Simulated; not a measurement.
# AgLi2Au, PBE: a self-consistent calculation at fixed positions

Program: an electronic-structure code (development build), plane waves with its own PAW datasets. The cell is a known structure type with other elements put in, then strained and with its atoms displaced. It was generated, and needn't be a real material.

## Input

Lengths are in Å, energies in eV and positions fractional. Keys for the starting density, mixing and convergence are left out.

```yaml
crystal:
  lattice:
    - [0.014511, 3.121687, 3.105142]
    - [3.119322, -0.00563, 3.125284]
    - [3.104757, 3.127264, 0.008935]
  atoms:
    - { symbol: Ag, position: [0.769999, 0.728824, 0.729956] }
    - { symbol: Li, position: [0.232232, 0.248454, 0.245098] }
    - { symbol: Au, position: [0.014916, 0.955869, 0.990331] }
    - { symbol: Li, position: [0.517348, 0.511052, 0.478157] }
kpoints:
  mp_grid: { grid: [5, 5, 5], shift: [0.5, 0.0, 0.5] }
magnetization:
  spin_polarized: false
scf:
  occupations: { method: fermi_dirac }
  lower_state_search: "off"
hamiltonian:
  pseudopotentials: { kind: paw }
  xc: pbe
basis:
  ecutwfc: 420
```

## Result

- Free energy: -21150.5309 eV per cell, -5287.6327 eV per atom (its zero depends on the PAW datasets)
- Energy extrapolated to zero smearing: -21150.5125 eV per cell
- Valence electrons: 44
- k-points at the start of the run: 63
- Spin: not polarised

Electrons near each atom are the smooth valence density's integral over a sphere (radii in Å: Ag 1.40, Li 1.40, Au 1.40). The spheres may overlap, only waves up to 11 Å⁻¹ are summed, and the values aren't ionic charges.

| Atom | Electrons |
|---|---|
| Ag 1 | 18.23 |
| Li 2 | 2.89 |
| Au 3 | 17.94 |
| Li 4 | 2.82 |

Long-wave Fourier components of the smooth valence density, as its integral over the cell times exp(-iG·r), in electrons:

| h k l | d, Å | Re | Im |
|---|---|---|---|
| 0 1 0 | 3.612 | 9.06 | 15.9 |
| 1 1 1 | 3.603 | 12.6 | -8.65 |
| 0 0 1 | 3.589 | 9.67 | 12.5 |
| 1 0 0 | 3.580 | 13.3 | 10.9 |
| 1 0 1 | 3.127 | -0.86 | -0.62 |
| 1 1 0 | 3.111 | -1.10 | 1.55 |
| 0 1 1 | 3.105 | -1.14 | 0.74 |
| 0 1 -1 | 2.209 | 20.6 | 1.48 |
| 1 2 1 | 2.208 | 19.3 | 6.65 |
| 1 1 2 | 2.203 | 20.0 | 5.30 |
| 1 -1 0 | 2.203 | 19.8 | -5.28 |
| 2 1 1 | 2.201 | 20.5 | 1.47 |
| 1 0 -1 | 2.187 | 20.1 | -3.82 |
| 1 -1 1 | 1.887 | 5.80 | 4.09 |

This state isn't known to be the ground state.
